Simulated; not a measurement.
# Eu4Si2S8, PBE: a self-consistent calculation at fixed positions

Program: an electronic-structure code (development build), plane waves with its own PAW datasets. The cell is strained, with displaced atoms. It was generated, and needn't be a real material.

## Input

Lengths are in Å, energies in eV and positions fractional. Keys for the starting density, mixing and convergence are left out.

```yaml
crystal:
  lattice:
    - [6.58502, -0.001953, -0.008715]
    - [-0.001973, 6.642191, -0.004016]
    - [-2.60944, -0.003976, 7.860177]
  atoms:
    - { symbol: Eu, position: [0.694028, 0.250868, 0.037346] }
    - { symbol: Eu, position: [0.306499, 0.752445, 0.971387] }
    - { symbol: Eu, position: [0.785225, 0.213248, 0.591132] }
    - { symbol: Eu, position: [0.228661, 0.727031, 0.400491] }
    - { symbol: Si, position: [0.297617, 0.240747, 0.196764] }
    - { symbol: Si, position: [0.708552, 0.756076, 0.782055] }
    - { symbol: S, position: [0.097264, 0.286106, 0.911288] }
    - { symbol: S, position: [0.908249, 0.776103, 0.093637] }
    - { symbol: S, position: [0.122717, 0.244497, 0.398085] }
    - { symbol: S, position: [0.917402, 0.758595, 0.651978] }
    - { symbol: S, position: [0.4987, 0.009938, 0.264963] }
    - { symbol: S, position: [0.469678, 0.48515, 0.715458] }
    - { symbol: S, position: [0.474459, 0.993297, 0.740228] }
    - { symbol: S, position: [0.483043, 0.492012, 0.258196] }
kpoints:
  mp_grid: { grid: [3, 3, 3], shift: [0.0, 0.0, 0.0] }
magnetization:
  spin_polarized: false
scf:
  occupations: { method: fermi_dirac }
  lower_state_search: "off"
hamiltonian:
  pseudopotentials: { kind: paw }
  xc: pbe
basis:
  ecutwfc: 420
```

## Result

- Free energy: -43545.4790 eV per cell, -3110.3914 eV per atom (its zero depends on the PAW datasets)
- Energy extrapolated to zero smearing: -43543.7003 eV per cell
- Valence electrons: 124
- k-points at the start of the run: 14
- Spin: not polarised

Electrons near each atom are the smooth valence density's integral over a sphere (radii in Å: Eu 1.40, Si 1.40, S 1.32). The spheres may overlap, only waves up to 11 Å⁻¹ are summed, and the values aren't ionic charges.

| Atom | Electrons |
|---|---|
| Eu 1 | 14.69 |
| Eu 2 | 14.72 |
| Eu 3 | 14.70 |
| Eu 4 | 14.73 |
| Si 5 | 4.13 |
| Si 6 | 3.82 |
| S 7 | 5.30 |
| S 8 | 5.26 |
| S 9 | 5.28 |
| S 10 | 5.50 |
| S 11 | 5.58 |
| S 12 | 5.30 |
| S 13 | 5.42 |
| S 14 | 5.57 |

Long-wave Fourier components of the smooth valence density, as its integral over the cell times exp(-iG·r), in electrons:

| h k l | d, Å | Re | Im |
|---|---|---|---|
| 0 0 1 | 7.857 | 5.81 | -0.45 |
| 0 1 0 | 6.642 | 1.81 | -0.56 |
| 1 0 0 | 6.247 | -10.0 | -3.71 |
| 1 0 -1 | 5.879 | 4.83 | -1.47 |
| 0 1 -1 | 5.075 | -3.55 | -0.83 |
| 0 1 1 | 5.069 | 1.90 | 3.31 |
| 1 -1 0 | 4.553 | -34.1 | 5.47 |
| 1 1 0 | 4.548 | 34.8 | 6.38 |
| 1 1 -1 | 4.402 | -3.47 | -0.53 |
| 1 -1 -1 | 4.402 | 2.12 | -5.81 |
| 1 0 1 | 4.275 | -21.8 | 2.54 |
| 1 0 -2 | 3.933 | -24.8 | 0.43 |
| 0 0 2 | 3.928 | 15.2 | -2.10 |
| 1 -1 1 | 3.597 | -7.22 | -3.05 |

This state isn't known to be the ground state.
